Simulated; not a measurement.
# Cs2SnCl6, PBE: a self-consistent calculation at fixed positions

Program: an electronic-structure code (development build), plane waves with its own PAW datasets. The cell is strained, with displaced atoms. It was generated, and needn't be a real material.

## Input

Lengths are in Å, energies in eV and positions fractional. Keys for the starting density, mixing and convergence are left out.

```yaml
crystal:
  lattice:
    - [-0.067948, 4.997224, 4.944973]
    - [5.069297, -0.042188, 4.919213]
    - [5.088964, 4.991131, -0.061855]
  atoms:
    - { symbol: Cs, position: [0.247436, 0.24545, 0.252768] }
    - { symbol: Cs, position: [0.720007, 0.745286, 0.780911] }
    - { symbol: Sn, position: [0.998217, 0.99441, 0.007452] }
    - { symbol: Cl, position: [0.7891, 0.280416, 0.226879] }
    - { symbol: Cl, position: [0.212852, 0.783509, 0.227039] }
    - { symbol: Cl, position: [0.232432, 0.749357, 0.737052] }
    - { symbol: Cl, position: [0.798189, 0.189727, 0.754506] }
    - { symbol: Cl, position: [0.268466, 0.208599, 0.740367] }
    - { symbol: Cl, position: [0.782644, 0.77044, 0.221737] }
kpoints:
  mp_grid: { grid: [3, 3, 3], shift: [0.5, 0.5, 0.0] }
magnetization:
  spin_polarized: false
scf:
  occupations: { method: fermi_dirac }
  lower_state_search: "off"
hamiltonian:
  pseudopotentials: { kind: paw }
  xc: pbe
basis:
  ecutwfc: 420
```

## Result

- Free energy: -23854.4507 eV per cell, -2650.4945 eV per atom (its zero depends on the PAW datasets)
- Energy extrapolated to zero smearing: -23854.4507 eV per cell
- Valence electrons: 74
- k-points at the start of the run: 14
- Spin: not polarised

Electrons near each atom are the smooth valence density's integral over a sphere (radii in Å: Cs 1.40, Sn 1.40, Cl 1.28). The spheres may overlap, only waves up to 11 Å⁻¹ are summed, and the values aren't ionic charges.

| Atom | Electrons |
|---|---|
| Cs 1 | 6.71 |
| Cs 2 | 6.71 |
| Sn 3 | 12.69 |
| Cl 4 | 6.22 |
| Cl 5 | 6.38 |
| Cl 6 | 6.23 |
| Cl 7 | 6.31 |
| Cl 8 | 6.26 |
| Cl 9 | 6.38 |

Long-wave Fourier components of the smooth valence density, as the integral over the cell of the density times exp(-iG·r), in electrons:

| h k l | d, Å | Re | Im |
|---|---|---|---|
| 1 0 0 | 5.845 | 16.2 | -0.41 |
| 0 0 1 | 5.837 | 14.8 | -0.33 |
| 0 1 0 | 5.806 | 16.1 | 0.93 |
| 1 1 1 | 5.741 | 11.5 | 0.28 |
| 0 1 1 | 5.112 | 9.63 | 4.11 |
| 1 0 1 | 5.015 | 11.0 | -0.55 |
| 1 1 0 | 4.962 | 10.3 | -1.15 |
| 1 -1 0 | 3.597 | 9.64 | -0.92 |
| 1 0 -1 | 3.592 | 8.73 | 5.38 |
| 1 1 2 | 3.563 | 8.56 | -1.85 |
| 0 1 -1 | 3.540 | 9.04 | 0.32 |
| 1 2 1 | 3.530 | 9.13 | 2.77 |
| 2 1 1 | 3.514 | 8.31 | 0.75 |
| 1 -1 -1 | 3.090 | 11.2 | 0.08 |

This state isn't known to be the ground state.
